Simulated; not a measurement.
# NiSnF6, PBE +U: a self-consistent calculation at fixed positions

Program: an electronic-structure code (development build), plane waves with its own PAW datasets. The cell is strained, with displaced atoms. It was generated, and needn't be a real material. It carries a charge of -1 e.

## Input

Lengths are in Å, energies in eV and positions fractional. Keys for the starting density, mixing and convergence are left out.

```yaml
crystal:
  lattice:
    - [2.614782, 4.502018, -0.002231]
    - [-2.571698, 4.477143, -0.001058]
    - [-2.587103, 1.482395, 4.65091]
  atoms:
    - { symbol: Ni, position: [0.498192, 0.020708, 0.492354] }
    - { symbol: Sn, position: [0.964727, 0.026675, 0.986314] }
    - { symbol: F, position: [0.406005, 0.576439, 0.20209] }
    - { symbol: F, position: [0.012476, 0.173016, 0.261419] }
    - { symbol: F, position: [0.793341, 0.800343, 0.228344] }
    - { symbol: F, position: [0.587326, 0.424676, 0.781791] }
    - { symbol: F, position: [0.994452, 0.77898, 0.763844] }
    - { symbol: F, position: [0.178579, 0.23057, 0.72841] }
kpoints:
  mp_grid: { grid: [4, 5, 4], shift: [0.5, 0.5, 0.0] }
magnetization:
  spin_polarized: true
scf:
  occupations: { method: fermi_dirac }
hamiltonian:
  pseudopotentials: { kind: paw }
  xc: pbe
  hubbard: { projectors: atomic, sites: [{ species: Ni, l: d, u_eff: 2.16 }] }
total_charge: -1
basis:
  ecutwfc: 420
```

## Result

- Free energy: -16706.2481 eV per cell, -2088.2810 eV per atom (its zero depends on the PAW datasets)
- Energy extrapolated to zero smearing: -16706.2355 eV per cell
- Valence electrons: 75
- k-points at the start of the run: 40
- Spin: collinear
- Total spin moment of the cell: about 1.1 μB

Electrons near each atom are the smooth valence density's integral over a sphere (radii in Å: Ni 1.38, Sn 1.40, F 0.96). The spheres may overlap, only waves up to 11 Å⁻¹ are summed, and the values aren't ionic charges. The spin moments are the program's own, from other spheres that don't overlap.

| Atom | Electrons | Spin moment, μB |
|---|---|---|
| Ni 1 | 16.93 | 0.99 |
| Sn 2 | 13.25 | 0.00 |
| F 3 | 6.71 | 0.00 |
| F 4 | 6.71 | 0.00 |
| F 5 | 6.78 | 0.01 |
| F 6 | 6.84 | 0.00 |
| F 7 | 6.69 | 0.01 |
| F 8 | 6.72 | 0.01 |

Eigenvalues of the Hubbard occupation matrices (spin up; spin down):

- Ni 1 3d: 0.99 0.99 0.99 1.00 1.00; 0.05 0.94 0.99 0.99 0.99

Long-wave Fourier components of the smooth valence density, as the integral over the cell of the density times exp(-iG·r), in electrons:

| h k l | d, Å | Re | Im |
|---|---|---|---|
| 0 0 1 | 4.651 | -1.97 | 0.28 |
| 1 0 0 | 4.290 | 0.84 | 1.89 |
| 1 1 0 | 4.275 | 0.17 | 3.12 |
| 0 1 1 | 4.259 | -2.13 | 0.25 |
| 1 0 -1 | 3.789 | 17.4 | 1.17 |
| 1 1 1 | 3.774 | 23.0 | 0.76 |
| 0 1 0 | 3.765 | 19.7 | -3.07 |
| 1 0 1 | 2.758 | 21.6 | 4.72 |
| 1 1 -1 | 2.755 | 26.2 | 0.46 |
| 0 1 2 | 2.751 | 25.2 | 0.24 |
| 2 1 0 | 2.603 | 5.64 | -0.14 |
| 1 -1 -1 | 2.593 | 4.45 | 4.43 |
| 1 2 1 | 2.582 | 8.15 | -4.01 |
| 1 0 -2 | 2.374 | -8.81 | -0.06 |

This state isn't known to be the ground state.
